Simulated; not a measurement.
# Ca2W2I2, a composed functional: a self-consistent calculation at fixed positions

Program: an electronic-structure code (development build), plane waves with its own PAW datasets. The cell is a known structure type with other elements put in, at an estimated volume. It was generated, and needn't be a real material.

## Input

Lengths are in Å, energies in eV and positions fractional. Keys for the starting density, mixing and convergence are left out.

```yaml
crystal:
  lattice:
    - [4.19069, 0.0, 0.0]
    - [0.0, 4.19069, 0.0]
    - [0.0, 0.0, 9.20387]
  atoms:
    - { symbol: Ca, position: [0.0, 0.5, 0.16] }
    - { symbol: Ca, position: [0.5, 0.0, 0.84] }
    - { symbol: W, position: [0.0, 0.0, 0.0], spin: 1.0 }
    - { symbol: W, position: [0.5, 0.5, 0.0], spin: 1.0 }
    - { symbol: I, position: [0.0, 0.5, 0.675] }
    - { symbol: I, position: [0.5, 0.0, 0.325] }
kpoints:
  mp_grid: { grid: [4, 4, 2], shift: [0, 0, 0] }
magnetization:
  spin_polarized: true
scf:
  occupations: { method: fermi_dirac }
hamiltonian:
  pseudopotentials: { kind: paw }
  xc:
    exchange: pbe
    correlation: pbe
    exx: { coeff: 0.356, omega: 0.107 }
basis:
  ecutwfc: 420
```

## Result

- Free energy: -39438.6792 eV per cell, -6573.1132 eV per atom (its zero depends on the PAW datasets)
- Energy extrapolated to zero smearing: -39438.6699 eV per cell
- Valence electrons: 82
- k-points at the start of the run: 12
- Spin: collinear
- Total spin moment of the cell: about 0.0 μB

Electrons near each atom are the smooth valence density's integral over a sphere (radii in Å: Ca 1.40, W 1.40, I 1.40). The spheres may overlap, only waves up to 11 Å⁻¹ are summed, and the values aren't ionic charges. The spin moments are the program's own, from other spheres that don't overlap.

| Atom | Electrons | Spin moment, μB |
|---|---|---|
| Ca 1 | 9.05 | 0.00 |
| Ca 2 | 9.05 | 0.00 |
| W 3 | 12.63 | 2.14 |
| W 4 | 12.63 | -2.14 |
| I 5 | 15.11 | 0.00 |
| I 6 | 15.11 | 0.00 |

Long-wave Fourier components of the smooth valence density, as its integral over the cell times exp(-iG·r), in electrons:

| h k l | d, Å | Re | Im |
|---|---|---|---|
| 0 0 1 | 9.204 | 21.4 | 0.00 |
| 0 0 2 | 4.602 | -0.73 | 0.00 |
| 0 1 1 | 3.814 | 0.00 | -10.3 |
| 0 1 -1 | 3.814 | 0.00 | 10.3 |
| 1 0 1 | 3.814 | 0.00 | 10.3 |
| 1 0 -1 | 3.814 | 0.00 | -10.3 |
| 0 1 2 | 3.099 | 0.00 | 27.3 |
| 0 1 -2 | 3.099 | 0.00 | -27.3 |
| 1 0 2 | 3.099 | 0.00 | -27.3 |
| 1 0 -2 | 3.099 | 0.00 | 27.3 |
| 0 0 3 | 3.068 | 24.4 | 0.00 |
| 1 1 0 | 2.963 | -16.8 | 0.00 |
| 1 -1 0 | 2.963 | -16.8 | 0.00 |
| 1 1 1 | 2.821 | 16.4 | 0.00 |

This state isn't known to be the ground state.
